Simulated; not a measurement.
# Cu2K2Se2, a composed functional: a self-consistent calculation at fixed positions

Program: an electronic-structure code (development build), plane waves with its own PAW datasets. The cell is a known structure type with other elements put in, then strained and with its atoms displaced. It was generated, and needn't be a real material.

## Input

Lengths are in Å, energies in eV and positions fractional. Keys for the starting density, mixing and convergence are left out.

```yaml
crystal:
  lattice:
    - [2.1297, 3.853538, -0.114595]
    - [-2.199555, 3.89387, -0.099698]
    - [-0.031243, -0.259481, 9.135744]
  atoms:
    - { symbol: Cu, position: [0.379363, 0.323, 0.236125] }
    - { symbol: Cu, position: [0.717716, 0.620796, 0.763318] }
    - { symbol: K, position: [0.991799, 0.033969, 0.002535] }
    - { symbol: K, position: [0.011158, 0.034709, 0.480409] }
    - { symbol: Se, position: [0.333332, 0.297845, 0.757201] }
    - { symbol: Se, position: [0.733348, 0.641841, 0.245058] }
kpoints:
  mp_grid: { grid: [5, 5, 2], shift: [0.0, 0.5, 0.5] }
magnetization:
  spin_polarized: false
scf:
  occupations: { method: fermi_dirac, width: 0.0168 }
  lower_state_search: "off"
hamiltonian:
  pseudopotentials: { kind: paw }
  xc: { exchange: r2scan, correlation: pbe }
basis:
  ecutwfc: 500
```

## Result

- Free energy: -27305.8640 eV per cell, -4550.9773 eV per atom (its zero depends on the PAW datasets)
- Energy extrapolated to zero smearing: -27305.8640 eV per cell
- Valence electrons: 88
- k-points at the start of the run: 25
- Spin: not polarised

Electrons near each atom are the smooth valence density's integral over a sphere (radii in Å: Cu 1.40, K 1.40, Se 1.40). The spheres may overlap, only waves up to 11 Å⁻¹ are summed, and the values aren't ionic charges.

| Atom | Electrons |
|---|---|
| Cu 1 | 18.34 |
| Cu 2 | 18.37 |
| K 3 | 7.86 |
| K 4 | 7.85 |
| Se 5 | 15.09 |
| Se 6 | 15.10 |

Long-wave Fourier components of the smooth valence density, as the integral over the cell of the density times exp(-iG·r), in electrons:

| h k l | d, Å | Re | Im |
|---|---|---|---|
| 0 0 1 | 9.125 | 4.38 | -1.11 |
| 0 0 2 | 4.562 | -46.7 | 1.69 |
| 1 1 0 | 3.869 | -18.8 | -0.67 |
| 0 1 0 | 3.808 | -18.4 | -8.15 |
| 1 0 0 | 3.748 | -10.2 | 6.13 |
| 1 1 -1 | 3.636 | -11.9 | 5.12 |
| 0 1 -1 | 3.541 | 1.96 | 0.63 |
| 1 0 -1 | 3.509 | 1.99 | -1.66 |
| 1 1 1 | 3.492 | 8.92 | -3.00 |
| 0 1 1 | 3.488 | -5.78 | -1.69 |
| 1 0 1 | 3.426 | -5.07 | 3.53 |
| 0 0 3 | 3.042 | -9.59 | -2.06 |
| 1 1 -2 | 3.036 | 33.2 | -4.33 |
| 0 1 -2 | 2.954 | 38.5 | 2.25 |

This state isn't known to be the ground state.
